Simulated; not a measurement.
# Li2Dy2As4, PBE: a self-consistent calculation at fixed positions

Program: an electronic-structure code (development build), plane waves with its own PAW datasets. The cell is a known structure type with other elements put in, at an estimated volume. It was generated, and needn't be a real material.

## Input

Lengths are in Å, energies in eV and positions fractional. Keys for the starting density, mixing and convergence are left out.

```yaml
crystal:
  lattice:
    - [7.57893045, 0.0, 0.0]
    - [-1.89473311, 3.28177325, 0.0]
    - [-1.89473311, 1.09392409, 6.74241589]
  atoms:
    - { symbol: Li, position: [0.0, 0.0, 0.0] }
    - { symbol: Li, position: [0.5, 0.0, 0.0] }
    - { symbol: Dy, position: [0.25, 0.5, 0.5] }
    - { symbol: Dy, position: [0.75, 0.5, 0.5] }
    - { symbol: As, position: [0.12005, 0.7599, 0.7203] }
    - { symbol: As, position: [0.62005, 0.7599, 0.7203] }
    - { symbol: As, position: [0.37995, 0.2401, 0.2797] }
    - { symbol: As, position: [0.87995, 0.2401, 0.2797] }
kpoints:
  mp_grid: { grid: [3, 6, 3], shift: [0.0, 0.5, 0.0] }
magnetization:
  spin_polarized: true
scf:
  occupations: { method: fermi_dirac }
hamiltonian:
  pseudopotentials: { kind: paw }
  xc: pbe
basis:
  ecutwfc: 420
```

## Result

- Free energy: -41048.1665 eV per cell, -5131.0208 eV per atom (its zero depends on the PAW datasets)
- Energy extrapolated to zero smearing: -41047.9928 eV per cell
- Valence electrons: 106
- k-points at the start of the run: 27 (the crystal's symmetry wasn't imposed)
- Spin: collinear
- Total spin moment of the cell: about 0.0 μB

Electrons near each atom are the smooth valence density's integral over a sphere (radii in Å: Li 1.40, Dy 1.40, As 1.40). The spheres may overlap, only waves up to 11 Å⁻¹ are summed, and the values aren't ionic charges. The spin moments are the program's own, from other spheres that don't overlap.

| Atom | Electrons | Spin moment, μB |
|---|---|---|
| Li 1 | 2.49 | 0.00 |
| Li 2 | 2.49 | 0.00 |
| Dy 3 | 18.20 | 4.83 |
| Dy 4 | 18.20 | -4.83 |
| As 5 | 14.22 | -0.06 |
| As 6 | 14.22 | 0.06 |
| As 7 | 14.22 | -0.06 |
| As 8 | 14.22 | 0.06 |

Long-wave Fourier components of the smooth valence density, as its integral over the cell times exp(-iG·r), in electrons:

| h k l | d, Å | Re | Im |
|---|---|---|---|
| 0 0 1 | 6.742 | -40.7 | 0.00 |
| 0 0 2 | 3.371 | -9.30 | 0.00 |
| 2 -1 -1 | 3.239 | -20.0 | 0.00 |
| 0 1 0 | 3.239 | -20.0 | 0.00 |
| 2 0 0 | 3.239 | -20.0 | 0.00 |
| 2 -1 0 | 3.122 | -11.5 | 0.00 |
| 0 1 1 | 3.122 | -11.5 | 0.00 |
| 2 0 -1 | 3.122 | -11.5 | 0.00 |
| 2 -1 -2 | 2.753 | 63.6 | 0.00 |
| 0 1 -1 | 2.753 | 63.6 | 0.00 |
| 2 0 1 | 2.753 | 63.6 | 0.00 |
| 2 -1 1 | 2.549 | -7.59 | 0.00 |
| 2 0 -2 | 2.549 | -7.59 | 0.00 |
| 0 1 2 | 2.549 | -7.59 | 0.00 |

This state isn't known to be the ground state. An open f shell has many self-consistent states, and a run often ends in a higher one.
